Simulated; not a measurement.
# HfGe3Te4, r2SCAN: a self-consistent calculation at fixed positions

Program: an electronic-structure code (development build), plane waves with its own PAW datasets. The cell is a crystal's, with a point defect. It was generated, and needn't be a real material.

## Input

Lengths are in Å, energies in eV and positions fractional. Keys for the starting density, mixing and convergence are left out.

```yaml
crystal:
  lattice:
    - [7.508074, 0.139316, -0.108226]
    - [0.074203, 3.917807, 0.008135]
    - [-0.083685, 0.011811, 5.459448]
  atoms:
    - { symbol: Hf, position: [0.06602, 0.247432, 0.825331] }
    - { symbol: Ge, position: [0.439691, 0.753671, 0.33252] }
    - { symbol: Ge, position: [0.560682, 0.250682, 0.673798] }
    - { symbol: Ge, position: [0.934454, 0.744614, 0.170559] }
    - { symbol: Te, position: [0.167283, 0.236838, 0.372887] }
    - { symbol: Te, position: [0.334832, 0.753389, 0.876611] }
    - { symbol: Te, position: [0.669404, 0.240845, 0.125468] }
    - { symbol: Te, position: [0.826453, 0.743883, 0.623599] }
kpoints:
  mp_grid: { grid: [3, 5, 4], shift: [0.0, 0.0, 0.5] }
magnetization:
  spin_polarized: false
scf:
  occupations: { method: fermi_dirac }
  lower_state_search: "off"
hamiltonian:
  pseudopotentials: { kind: paw }
  xc: r2scan
basis:
  ecutwfc: 500
```

## Result

- Free energy: -56618.6653 eV per cell, -7077.3332 eV per atom (its zero depends on the PAW datasets)
- Energy extrapolated to zero smearing: -56618.6000 eV per cell
- Valence electrons: 132
- k-points at the start of the run: 30
- Spin: not polarised

Electrons near each atom are the smooth valence density's integral over a sphere (radii in Å: Hf 1.40, Ge 1.40, Te 1.40). The spheres may overlap, only waves up to 11 Å⁻¹ are summed, and the values aren't ionic charges.

| Atom | Electrons |
|---|---|
| Hf 1 | 24.19 |
| Ge 2 | 13.02 |
| Ge 3 | 13.00 |
| Ge 4 | 13.10 |
| Te 5 | 14.35 |
| Te 6 | 14.40 |
| Te 7 | 14.29 |
| Te 8 | 14.36 |

Long-wave Fourier components of the smooth valence density, as its integral over the cell times exp(-iG·r), in electrons:

| h k l | d, Å | Re | Im |
|---|---|---|---|
| 1 0 0 | 7.502 | 9.30 | -4.03 |
| 0 0 1 | 5.458 | 4.52 | 9.23 |
| 1 0 -1 | 4.477 | 3.35 | -9.18 |
| 1 0 1 | 4.352 | 11.2 | 5.41 |
| 0 1 0 | 3.916 | 1.56 | -9.03 |
| 2 0 0 | 3.751 | 13.1 | -6.84 |
| 1 1 0 | 3.526 | -4.72 | -9.69 |
| 1 -1 0 | 3.419 | 3.86 | 7.21 |
| 0 1 1 | 3.189 | 14.6 | -4.62 |
| 0 1 -1 | 3.174 | -14.3 | -3.02 |
| 2 0 -1 | 3.135 | -4.42 | -7.25 |
| 2 0 1 | 3.049 | 8.88 | 2.56 |
| 1 1 -1 | 2.975 | 7.76 | 0.63 |
| 1 1 1 | 2.949 | 20.6 | -4.32 |

This state isn't known to be the ground state.
